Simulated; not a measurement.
# MnI2Cs2Te4, a composed functional: a self-consistent calculation at fixed positions

Program: an electronic-structure code (development build), plane waves with its own PAW datasets. The cell is a known structure type with other elements put in, at an estimated volume. It was generated, and needn't be a real material.

## Input

Lengths are in Å, energies in eV and positions fractional. Keys for the starting density, mixing and convergence are left out.

```yaml
crystal:
  lattice:
    - [-4.23627464, 4.23627464, 4.53352667]
    - [4.23627464, -4.23627464, 4.53352667]
    - [4.23627464, 4.23627464, -4.53352667]
  atoms:
    - { symbol: Mn, position: [0.0, 0.0, 0.0] }
    - { symbol: I, position: [0.34815, 0.34815, 0.0] }
    - { symbol: I, position: [0.65185, 0.65185, 0.0] }
    - { symbol: Cs, position: [0.75, 0.25, 0.5] }
    - { symbol: Cs, position: [0.25, 0.75, 0.5] }
    - { symbol: Te, position: [0.20356, 0.20356, 0.40712] }
    - { symbol: Te, position: [0.20356, 0.79644, 0.0] }
    - { symbol: Te, position: [0.79644, 0.79644, 0.59288] }
    - { symbol: Te, position: [0.79644, 0.20356, 0.0] }
kpoints:
  mp_grid: { grid: [3, 3, 3], shift: [0.5, 0.5, 0.5] }
magnetization:
  spin_polarized: false
scf:
  occupations: { method: methfessel_paxton, width: 0.2055 }
  lower_state_search: "off"
hamiltonian:
  pseudopotentials: { kind: paw }
  xc:
    exchange: { pbe: { weight: 1.0, kappa: 1.124, mu: 0.2011 } }
    correlation: { pbe: { weight: 1.0, beta: 0.0379 } }
basis:
  ecutwfc: 420
```

## Result

- Free energy: -58209.8748 eV per cell, -6467.7639 eV per atom (its zero depends on the PAW datasets)
- Energy extrapolated to zero smearing: -58209.8661 eV per cell
- Valence electrons: 131
- k-points at the start of the run: 6
- Spin: not polarised

Electrons near each atom are the smooth valence density's integral over a sphere (radii in Å: Mn 1.40, I 1.40, Cs 1.40, Te 1.40). The spheres may overlap, only waves up to 11 Å⁻¹ are summed, and the values aren't ionic charges.

| Atom | Electrons |
|---|---|
| Mn 1 | 14.82 |
| I 2 | 15.06 |
| I 3 | 15.06 |
| Cs 4 | 6.70 |
| Cs 5 | 6.70 |
| Te 6 | 14.12 |
| Te 7 | 14.12 |
| Te 8 | 14.12 |
| Te 9 | 14.12 |

Long-wave Fourier components of the smooth valence density, as its integral over the cell times exp(-iG·r), in electrons:

| h k l | d, Å | Re | Im |
|---|---|---|---|
| 0 1 0 | 6.191 | 12.4 | 0.00 |
| 0 1 -1 | 6.191 | 12.4 | 0.00 |
| 1 0 0 | 6.191 | 12.4 | 0.00 |
| 1 0 -1 | 6.191 | 12.4 | 0.00 |
| 0 0 1 | 5.991 | 34.2 | 0.00 |
| 1 -1 0 | 5.991 | 34.2 | 0.00 |
| 1 1 -1 | 4.534 | 42.6 | 0.00 |
| 1 -1 1 | 4.236 | 7.81 | 0.00 |
| 1 -1 -1 | 4.236 | 7.81 | 0.00 |
| 0 2 -1 | 3.615 | 15.5 | 0.00 |
| 1 1 0 | 3.615 | 15.5 | 0.00 |
| 1 1 -2 | 3.615 | 15.5 | 0.00 |
| 2 0 -1 | 3.615 | 15.5 | 0.00 |
| 0 1 1 | 3.496 | -12.0 | 0.00 |

This state isn't known to be the ground state.
